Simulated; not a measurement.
# Rb2Pt3S4, a composed functional: a self-consistent calculation at fixed positions

Program: an electronic-structure code (development build), plane waves with its own PAW datasets. The cell matches entry 1538252 of the Crystallography Open Database, at 1.026 times its volume per atom.

## Input

Lengths are in Å, energies in eV and positions fractional. Keys for the starting density, mixing and convergence are left out.

```yaml
crystal:
  lattice:
    - [-3.222664, 5.466929, 0.0]
    - [3.222664, 0.0, 6.707579]
    - [3.222664, 5.466929, 0.0]
  atoms:
    - { symbol: Rb, position: [0.343, 0.686, 0.657] }
    - { symbol: Rb, position: [0.657, 0.314, 0.343] }
    - { symbol: Pt, position: [0.0, 0.0, 0.0] }
    - { symbol: S, position: [0.29, 0.24, 0.05] }
    - { symbol: S, position: [0.95, 0.24, 0.71] }
    - { symbol: S, position: [0.71, 0.76, 0.95] }
    - { symbol: S, position: [0.05, 0.76, 0.29] }
    - { symbol: Pt, position: [0.0, 0.0, 0.5] }
    - { symbol: Pt, position: [0.5, 0.0, 0.0] }
kpoints:
  mp_grid: { grid: [4, 3, 4], shift: [0.0, 0.0, 0.0] }
magnetization:
  spin_polarized: false
scf:
  occupations: { method: gaussian, width: 0.0649 }
  lower_state_search: "off"
hamiltonian:
  pseudopotentials: { kind: paw }
  xc:
    exchange: { pbe: { weight: 1.0, kappa: 0.757, mu: 0.2743 } }
    correlation: { pbe: { weight: 1.0, beta: 0.0326 } }
basis:
  ecutwfc: 420
```

## Result

- Free energy: -48192.8179 eV per cell, -5354.7575 eV per atom (its zero depends on the PAW datasets)
- Energy extrapolated to zero smearing: -48192.8179 eV per cell
- Valence electrons: 96
- k-points at the start of the run: 17
- Spin: not polarised

Electrons near each atom are the smooth valence density's integral over a sphere (radii in Å: Rb 1.40, Pt 1.40, S 1.32). The spheres may overlap, only waves up to 11 Å⁻¹ are summed, and the values aren't ionic charges.

| Atom | Electrons |
|---|---|
| Rb 1 | 7.44 |
| Rb 2 | 7.44 |
| Pt 3 | 16.97 |
| S 4 | 5.36 |
| S 5 | 5.36 |
| S 6 | 5.36 |
| S 7 | 5.36 |
| Pt 8 | 17.00 |
| Pt 9 | 17.00 |

Long-wave Fourier components of the smooth valence density, as its integral over the cell times exp(-iG·r), in electrons:

| h k l | d, Å | Re | Im |
|---|---|---|---|
| 0 1 0 | 6.708 | 44.0 | 0.00 |
| 1 0 1 | 5.467 | -11.9 | 0.00 |
| 0 0 1 | 5.130 | 14.1 | 0.00 |
| 0 1 1 | 5.130 | 14.1 | 0.00 |
| 1 0 0 | 5.130 | 14.1 | 0.00 |
| 1 -1 0 | 5.130 | 14.1 | 0.00 |
| 1 -1 1 | 4.238 | -18.7 | 0.00 |
| 1 1 1 | 4.238 | -18.7 | 0.00 |
| 0 1 -1 | 3.483 | 17.8 | 0.00 |
| 0 2 1 | 3.483 | 17.8 | 0.00 |
| 1 1 0 | 3.483 | 17.8 | 0.00 |
| 1 -2 0 | 3.483 | 17.8 | 0.00 |
| 0 2 0 | 3.354 | 17.0 | 0.00 |
| 1 -1 -1 | 3.223 | 9.06 | 0.00 |

This state isn't known to be the ground state.
